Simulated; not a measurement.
# Sr4Cd2Br4, PBE: a self-consistent calculation at fixed positions

Program: an electronic-structure code (development build), plane waves with its own PAW datasets. The cell is a known structure type with other elements put in, then strained and with its atoms displaced. It was generated, and needn't be a real material.

## Input

Lengths are in Å, energies in eV and positions fractional. Keys for the starting density, mixing and convergence are left out.

```yaml
crystal:
  lattice:
    - [4.630908, 0.043503, 0.014967]
    - [2.232751, -8.76769, -0.048574]
    - [-0.025547, -0.050331, -7.929792]
  atoms:
    - { symbol: Sr, position: [0.318554, 0.413433, 0.452478] }
    - { symbol: Sr, position: [0.72311, 0.574803, 0.896073] }
    - { symbol: Sr, position: [0.491302, 0.060172, 0.737094] }
    - { symbol: Sr, position: [0.543511, 0.942015, 0.208109] }
    - { symbol: Cd, position: [0.074149, 0.80063, 0.545166] }
    - { symbol: Cd, position: [0.913527, 0.189282, 0.078987] }
    - { symbol: Br, position: [0.07809, 0.874132, 0.944892] }
    - { symbol: Br, position: [0.952593, 0.132795, 0.471004] }
    - { symbol: Br, position: [0.32942, 0.362537, 0.990784] }
    - { symbol: Br, position: [0.731896, 0.645417, 0.436737] }
kpoints:
  mp_grid: { grid: [4, 2, 3], shift: [0.0, 0.5, 0.0] }
magnetization:
  spin_polarized: false
scf:
  occupations: { method: fermi_dirac }
  lower_state_search: "off"
hamiltonian:
  pseudopotentials: { kind: paw }
  xc: pbe
basis:
  ecutwfc: 420
```

## Result

- Free energy: -41825.0185 eV per cell, -4182.5019 eV per atom (its zero depends on the PAW datasets)
- Energy extrapolated to zero smearing: -41824.8637 eV per cell
- Valence electrons: 108
- k-points at the start of the run: 12
- Spin: not polarised

Electrons near each atom are the smooth valence density's integral over a sphere (radii in Å: Sr 1.40, Cd 1.40, Br 1.40). The spheres may overlap, only waves up to 11 Å⁻¹ are summed, and the values aren't ionic charges.

| Atom | Electrons |
|---|---|
| Sr 1 | 8.00 |
| Sr 2 | 7.99 |
| Sr 3 | 8.02 |
| Sr 4 | 8.04 |
| Cd 5 | 18.83 |
| Cd 6 | 18.80 |
| Br 7 | 6.10 |
| Br 8 | 6.09 |
| Br 9 | 6.12 |
| Br 10 | 6.18 |

Long-wave Fourier components of the smooth valence density, as its integral over the cell times exp(-iG·r), in electrons:

| h k l | d, Å | Re | Im |
|---|---|---|---|
| 0 1 0 | 8.788 | 14.8 | -0.26 |
| 0 0 1 | 7.929 | -1.18 | -1.70 |
| 0 1 1 | 5.924 | -8.38 | -25.9 |
| 0 1 -1 | 5.850 | 12.7 | -21.8 |
| 1 0 0 | 4.498 | 18.0 | 2.71 |
| 1 1 0 | 4.457 | 12.9 | 3.57 |
| 0 2 0 | 4.394 | -10.9 | -1.02 |
| 0 0 2 | 3.965 | 31.5 | -8.84 |
| 1 0 -1 | 3.928 | -8.39 | 15.8 |
| 1 0 1 | 3.897 | 2.19 | 11.5 |
| 1 1 -1 | 3.890 | 6.95 | -17.6 |
| 1 1 1 | 3.881 | -6.97 | -21.2 |
| 0 2 1 | 3.864 | 4.37 | -6.59 |
| 0 2 -1 | 3.823 | 3.18 | -13.7 |

This state isn't known to be the ground state.
